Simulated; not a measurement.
# Bi4Cu4, PBEsol: a self-consistent calculation at fixed positions

Program: an electronic-structure code (development build), plane waves with its own PAW datasets. The cell is strained, with displaced atoms. It was generated, and needn't be a real material.

## Input

Lengths are in Å, energies in eV and positions fractional. Keys for the starting density, mixing and convergence are left out.

```yaml
crystal:
  lattice:
    - [5.329071, -0.044686, 0.013455]
    - [-0.036434, 4.281519, -0.048594]
    - [0.020398, -0.090353, 8.158311]
  atoms:
    - { symbol: Bi, position: [0.279981, 0.516339, 0.208533] }
    - { symbol: Bi, position: [0.694713, 0.513779, 0.817573] }
    - { symbol: Cu, position: [0.28624, 0.041106, 0.429636], spin: 1, spin_axis: [0.24822, -0.86008, -0.4457] }
    - { symbol: Cu, position: [0.760842, 0.956934, 0.586651], spin: 1, spin_axis: [0.75728, 0.49122, 0.43039] }
    - { symbol: Bi, position: [0.259652, 0.995218, 0.73687] }
    - { symbol: Bi, position: [0.745336, 0.027617, 0.242575] }
    - { symbol: Cu, position: [0.015359, 0.517619, 0.474786], spin: 1, spin_axis: [0.19301, -0.50908, -0.8388] }
    - { symbol: Cu, position: [0.516774, 0.545227, 0.5073], spin: 1, spin_axis: [0.61493, 0.19652, -0.7637] }
kpoints:
  mp_grid: { grid: [4, 4, 3], shift: [0.5, 0.5, 0.0] }
magnetization:
  noncollinear: true
  spin_orbit: false
scf:
  occupations: { method: fermi_dirac }
hamiltonian:
  pseudopotentials: { kind: paw }
  xc: pbesol
basis:
  ecutwfc: 420
```

## Result

- Free energy: -75321.9725 eV per cell, -9415.2466 eV per atom (its zero depends on the PAW datasets)
- Energy extrapolated to zero smearing: -75321.9310 eV per cell
- Valence electrons: 136
- k-points at the start of the run: 48
- Spin: spinor wavefunctions, with every site's spin moment under 0.01 μB

Electrons near each atom are the smooth valence density's integral over a sphere (radii in Å: Bi 1.40, Cu 1.40). The spheres may overlap, only waves up to 11 Å⁻¹ are summed, and the values aren't ionic charges.

| Atom | Electrons |
|---|---|
| Bi 1 | 12.88 |
| Bi 2 | 12.81 |
| Cu 3 | 18.75 |
| Cu 4 | 18.62 |
| Bi 5 | 12.83 |
| Bi 6 | 12.75 |
| Cu 7 | 18.56 |
| Cu 8 | 18.72 |

Long-wave Fourier components of the smooth valence density, as the integral over the cell of the density times exp(-iG·r), in electrons:

| h k l | d, Å | Re | Im |
|---|---|---|---|
| 0 0 1 | 8.157 | -59.7 | -1.17 |
| 1 0 0 | 5.329 | -10.1 | 0.06 |
| 1 0 1 | 4.471 | -13.3 | 0.19 |
| 1 0 -1 | 4.451 | 14.5 | 6.05 |
| 0 1 0 | 4.280 | -0.48 | 7.16 |
| 0 0 2 | 4.078 | 13.5 | 1.72 |
| 0 1 -1 | 3.825 | 2.64 | -9.54 |
| 0 1 1 | 3.756 | -8.59 | -1.84 |
| 1 -1 0 | 3.365 | 7.22 | 2.28 |
| 1 1 0 | 3.310 | -5.29 | -1.35 |
| 1 0 2 | 3.246 | 16.2 | 0.99 |
| 1 0 -2 | 3.231 | -12.8 | -1.55 |
| 1 -1 1 | 3.133 | 14.2 | 7.87 |
| 1 -1 -1 | 3.088 | -19.9 | -9.59 |

This state isn't known to be the ground state.
